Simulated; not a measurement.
# NiTe6W, r2SCAN: a self-consistent calculation at fixed positions

Program: an electronic-structure code (development build), plane waves with its own PAW datasets. The cell is a known structure type with other elements put in, then strained and with its atoms displaced. It was generated, and needn't be a real material.

## Input

Lengths are in Å, energies in eV and positions fractional. Keys for the starting density, mixing and convergence are left out.

```yaml
crystal:
  lattice:
    - [6.474006, 0.057447, -0.032689]
    - [-3.187253, 5.554612, 0.207921]
    - [-3.250655, 2.036999, 6.027704]
  atoms:
    - { symbol: Ni, position: [0.530303, 0.543247, 0.503947] }
    - { symbol: Te, position: [0.267525, 0.157962, 0.72641] }
    - { symbol: Te, position: [0.840866, 0.319371, 0.718485] }
    - { symbol: Te, position: [0.604243, 0.796397, 0.719637] }
    - { symbol: Te, position: [0.74994, 0.870352, 0.252543] }
    - { symbol: Te, position: [0.119671, 0.642437, 0.231498] }
    - { symbol: Te, position: [0.46444, 0.283186, 0.22494] }
    - { symbol: W, position: [0.008207, 0.005756, 0.956989] }
kpoints:
  mp_grid: { grid: [4, 4, 3], shift: [0.0, 0.5, 0.0] }
magnetization:
  spin_polarized: false
scf:
  occupations: { method: fermi_dirac }
  lower_state_search: "off"
hamiltonian:
  pseudopotentials: { kind: paw }
  xc: r2scan
basis:
  ecutwfc: 500
```

## Result

- Free energy: -58206.3152 eV per cell, -7275.7894 eV per atom (its zero depends on the PAW datasets)
- Energy extrapolated to zero smearing: -58206.2203 eV per cell
- Valence electrons: 128
- k-points at the start of the run: 24
- Spin: not polarised

Electrons near each atom are the smooth valence density's integral over a sphere (radii in Å: Ni 1.38, Te 1.40, W 1.40). The spheres may overlap, only waves up to 11 Å⁻¹ are summed, and the values aren't ionic charges.

| Atom | Electrons |
|---|---|
| Ni 1 | 18.07 |
| Te 2 | 14.29 |
| Te 3 | 14.43 |
| Te 4 | 14.20 |
| Te 5 | 14.16 |
| Te 6 | 14.28 |
| Te 7 | 13.98 |
| W 8 | 13.22 |

Long-wave Fourier components of the smooth valence density, as its integral over the cell times exp(-iG·r), in electrons:

| h k l | d, Å | Re | Im |
|---|---|---|---|
| 0 0 1 | 5.937 | -9.07 | 3.05 |
| 1 0 0 | 5.418 | -12.8 | 9.77 |
| 1 -1 -1 | 5.369 | 4.09 | -8.40 |
| 0 1 0 | 5.217 | -0.99 | 0.65 |
| 0 1 1 | 4.877 | 40.2 | 5.38 |
| 1 0 -1 | 4.713 | 29.7 | -7.76 |
| 1 -1 0 | 4.622 | 29.9 | 1.99 |
| 1 -1 -2 | 3.550 | 19.9 | -5.05 |
| 1 0 1 | 3.539 | 19.2 | -5.26 |
| 0 1 -1 | 3.368 | 6.66 | -11.2 |
| 1 1 0 | 3.248 | 2.32 | 0.93 |
| 2 -1 -1 | 3.236 | -16.3 | 2.13 |
| 1 -2 -1 | 3.197 | -2.22 | 7.53 |
| 0 1 2 | 3.100 | -12.8 | 11.3 |

This state isn't known to be the ground state.
